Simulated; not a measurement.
# SrZrSn3, r2SCAN: a self-consistent calculation at fixed positions

Program: an electronic-structure code (development build), plane waves with its own PAW datasets. The cell is a known structure type with other elements put in, at an estimated volume. It was generated, and needn't be a real material.

## Input

Lengths are in Å, energies in eV and positions fractional. Keys for the starting density, mixing and convergence are left out.

```yaml
crystal:
  lattice:
    - [0.0, 4.875605, 0.0]
    - [4.875605, 0.0, 0.0]
    - [2.437802, 2.437802, -5.715349]
  atoms:
    - { symbol: Sr, position: [0.0, 0.0, 0.0] }
    - { symbol: Zr, position: [0.642, 0.642, 0.716] }
    - { symbol: Sn, position: [0.745, 0.245, 0.51] }
    - { symbol: Sn, position: [0.245, 0.745, 0.51] }
    - { symbol: Sn, position: [0.409, 0.409, 0.182] }
kpoints:
  mp_grid: { grid: [4, 4, 3], shift: [0.0, 0.0, 0.5] }
magnetization:
  spin_polarized: false
scf:
  occupations: { method: fermi_dirac }
  lower_state_search: "off"
hamiltonian:
  pseudopotentials: { kind: paw }
  xc: r2scan
basis:
  ecutwfc: 500
```

## Result

- Free energy: -25866.2348 eV per cell, -5173.2470 eV per atom (its zero depends on the PAW datasets)
- Energy extrapolated to zero smearing: -25866.1414 eV per cell
- Valence electrons: 64
- k-points at the start of the run: 17
- Spin: not polarised

Electrons near each atom are the smooth valence density's integral over a sphere (radii in Å: Sr 1.40, Zr 1.40, Sn 1.40). The spheres may overlap, only waves up to 11 Å⁻¹ are summed, and the values aren't ionic charges.

| Atom | Electrons |
|---|---|
| Sr 1 | 7.99 |
| Zr 2 | 10.35 |
| Sn 3 | 12.43 |
| Sn 4 | 12.43 |
| Sn 5 | 12.37 |

Long-wave Fourier components of the smooth valence density, as its integral over the cell times exp(-iG·r), in electrons:

| h k l | d, Å | Re | Im |
|---|---|---|---|
| 0 0 1 | 5.715 | -13.1 | 0.20 |
| 0 1 0 | 4.485 | -7.73 | 0.89 |
| 0 1 1 | 4.485 | -7.73 | -0.89 |
| 1 0 0 | 4.485 | -7.73 | 0.89 |
| 1 0 1 | 4.485 | -7.73 | -0.89 |
| 1 1 1 | 3.448 | 2.98 | 0.00 |
| 1 -1 0 | 3.448 | 2.98 | 0.00 |
| 0 1 2 | 3.002 | 11.0 | 5.50 |
| 0 1 -1 | 3.002 | 11.0 | -5.50 |
| 1 0 2 | 3.002 | 11.0 | 5.50 |
| 1 0 -1 | 3.002 | 11.0 | -5.50 |
| 1 1 0 | 2.952 | 22.6 | 2.66 |
| 1 1 2 | 2.952 | 22.6 | -2.66 |
| 1 -1 1 | 2.952 | 22.6 | -2.66 |

This state isn't known to be the ground state.
